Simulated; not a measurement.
# Fe2S2, a composed functional: a self-consistent calculation at fixed positions

Program: an electronic-structure code (development build), plane waves with its own PAW datasets. The cell is strained, with displaced atoms. It was generated, and needn't be a real material.

## Input

Lengths are in Å, energies in eV and positions fractional. Keys for the starting density, mixing and convergence are left out.

```yaml
crystal:
  lattice:
    - [3.336046, 0.005888, 0.01848]
    - [-1.662924, 2.907373, -0.012139]
    - [0.030602, -0.005543, 5.518889]
  atoms:
    - { symbol: Fe, position: [0.023065, 0.027017, 0.048975] }
    - { symbol: Fe, position: [0.917457, 0.887857, 0.563477] }
    - { symbol: S, position: [0.333255, 0.582945, 0.25221] }
    - { symbol: S, position: [0.656457, 0.353511, 0.742377] }
kpoints:
  mp_grid: { grid: [4, 4, 2], shift: [0, 0, 0] }
magnetization:
  spin_polarized: false
scf:
  occupations: { method: fermi_dirac, width: 0.0587 }
hamiltonian:
  pseudopotentials: { kind: paw }
  xc:
    exchange: pbe
    correlation: pbe
    exx: { coeff: 0.209, omega: 0.1 }
basis:
  ecutwfc: 420
```

## Result

The hybrid ran on the mesh above. Its free energy and density were then corrected to a 6×6×3 mesh, by adding the change that a PBE run showed between the two meshes.

- Free energy: -10761.3843 eV per cell, -2690.3461 eV per atom (its zero depends on the PAW datasets)
- Valence electrons: 44
- k-points at the start of the run: 20
- Spin: not polarised

Electrons near each atom are the smooth valence density's integral over a sphere (radii in Å: Fe 1.40, S 1.32). The spheres may overlap, only waves up to 11 Å⁻¹ are summed, and the values aren't ionic charges.

| Atom | Electrons |
|---|---|
| Fe 1 | 16.13 |
| Fe 2 | 16.42 |
| S 3 | 5.77 |
| S 4 | 6.08 |

Long-wave Fourier components of the smooth valence density, as the integral over the cell of the density times exp(-iG·r), in electrons:

| h k l | d, Å | Re | Im |
|---|---|---|---|
| 0 0 1 | 5.519 | 0.17 | 1.22 |
| 0 1 0 | 2.910 | 16.0 | 4.68 |
| 1 0 0 | 2.899 | 18.3 | 3.88 |
| 1 -1 0 | 2.890 | 21.4 | -1.67 |
| 0 0 2 | 2.759 | 11.9 | -14.5 |
| 0 1 -1 | 2.576 | 3.31 | -8.37 |
| 1 0 1 | 2.575 | -4.17 | -6.04 |
| 0 1 1 | 2.572 | 1.80 | -7.44 |
| 1 -1 1 | 2.571 | 5.07 | 2.33 |
| 1 0 -1 | 2.557 | 7.24 | -6.58 |
| 1 -1 -1 | 2.549 | -3.96 | 1.89 |
| 1 0 2 | 2.007 | 15.1 | -8.18 |
| 1 -1 2 | 2.006 | 11.8 | -11.8 |
| 0 1 -2 | 2.004 | 9.40 | 12.2 |

This state isn't known to be the ground state. Spin polarisation was switched off, and a magnetic state may lie much lower.
